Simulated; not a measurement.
# Ag6P2O8, PBE: a self-consistent calculation at fixed positions

Program: an electronic-structure code (development build), plane waves with its own PAW datasets. The cell is disordered. It was generated, and needn't be a real material.

## Input

Lengths are in Å, energies in eV and positions fractional. Keys for the starting density, mixing and convergence are left out.

```yaml
crystal:
  lattice:
    - [5.162124, 0.413015, 0.958003]
    - [-1.716717, 6.973543, 0.654224]
    - [1.086703, 0.00467, 6.225497]
  atoms:
    - { symbol: Ag, position: [0.253815, 0.985134, 0.954051] }
    - { symbol: Ag, position: [0.605828, 0.745696, 0.664676] }
    - { symbol: Ag, position: [0.953393, 0.331067, 0.484398] }
    - { symbol: Ag, position: [0.345775, 0.815782, 0.340272] }
    - { symbol: Ag, position: [0.751991, 0.146093, 0.032532] }
    - { symbol: Ag, position: [0.049432, 0.52779, 0.846822] }
    - { symbol: P, position: [0.502544, 0.38185, 0.802425] }
    - { symbol: P, position: [0.020803, 0.004139, 0.647103] }
    - { symbol: O, position: [0.934721, 0.033927, 0.327795] }
    - { symbol: O, position: [0.079264, 0.592584, 0.203173] }
    - { symbol: O, position: [0.431523, 0.478887, 0.498729] }
    - { symbol: O, position: [0.821099, 0.712794, 0.136704] }
    - { symbol: O, position: [0.342397, 0.176475, 0.33929] }
    - { symbol: O, position: [0.544053, 0.535082, 0.107696] }
    - { symbol: O, position: [0.212024, 0.2748, 0.118145] }
    - { symbol: O, position: [0.457791, 0.060826, 0.551629] }
kpoints:
  mp_grid: { grid: [4, 3, 3], shift: [0.5, 0.5, 0.0] }
magnetization:
  spin_polarized: false
scf:
  occupations: { method: fermi_dirac }
  lower_state_search: "off"
hamiltonian:
  pseudopotentials: { kind: paw }
  xc: pbe
basis:
  ecutwfc: 420
```

## Result

- Free energy: -51565.0453 eV per cell, -3222.8153 eV per atom (its zero depends on the PAW datasets)
- Energy extrapolated to zero smearing: -51564.9338 eV per cell
- Valence electrons: 172
- k-points at the start of the run: 18
- Spin: not polarised

Electrons near each atom are the smooth valence density's integral over a sphere (radii in Å: Ag 1.40, P 1.39, O 0.95). The spheres may overlap, only waves up to 11 Å⁻¹ are summed, and the values aren't ionic charges.

| Atom | Electrons |
|---|---|
| Ag 1 | 17.96 |
| Ag 2 | 17.92 |
| Ag 3 | 17.94 |
| Ag 4 | 17.87 |
| Ag 5 | 17.90 |
| Ag 6 | 17.92 |
| P 7 | 4.21 |
| P 8 | 4.27 |
| O 9 | 5.38 |
| O 10 | 5.33 |
| O 11 | 5.34 |
| O 12 | 5.27 |
| O 13 | 5.36 |
| O 14 | 5.27 |
| O 15 | 5.41 |
| O 16 | 5.39 |

Long-wave Fourier components of the smooth valence density, as its integral over the cell times exp(-iG·r), in electrons:

| h k l | d, Å | Re | Im |
|---|---|---|---|
| 0 1 0 | 7.099 | 5.09 | 1.27 |
| 0 0 1 | 5.892 | 3.99 | -4.32 |
| 1 0 0 | 4.867 | 3.79 | -11.3 |
| 0 1 1 | 4.790 | 1.41 | -16.2 |
| 1 0 1 | 4.662 | 0.56 | -0.28 |
| 1 -1 0 | 4.373 | -24.1 | 14.5 |
| 0 1 -1 | 4.315 | 13.8 | 5.59 |
| 1 -1 1 | 4.045 | -6.73 | -17.0 |
| 1 1 1 | 3.765 | 6.03 | 3.83 |
| 1 1 0 | 3.731 | -8.25 | -28.2 |
| 0 2 0 | 3.550 | 1.91 | -6.93 |
| 1 0 -1 | 3.227 | 17.9 | -0.07 |
| 0 2 1 | 3.193 | 22.6 | -12.3 |
| 1 -1 -1 | 3.146 | -1.82 | -20.2 |

This state isn't known to be the ground state.
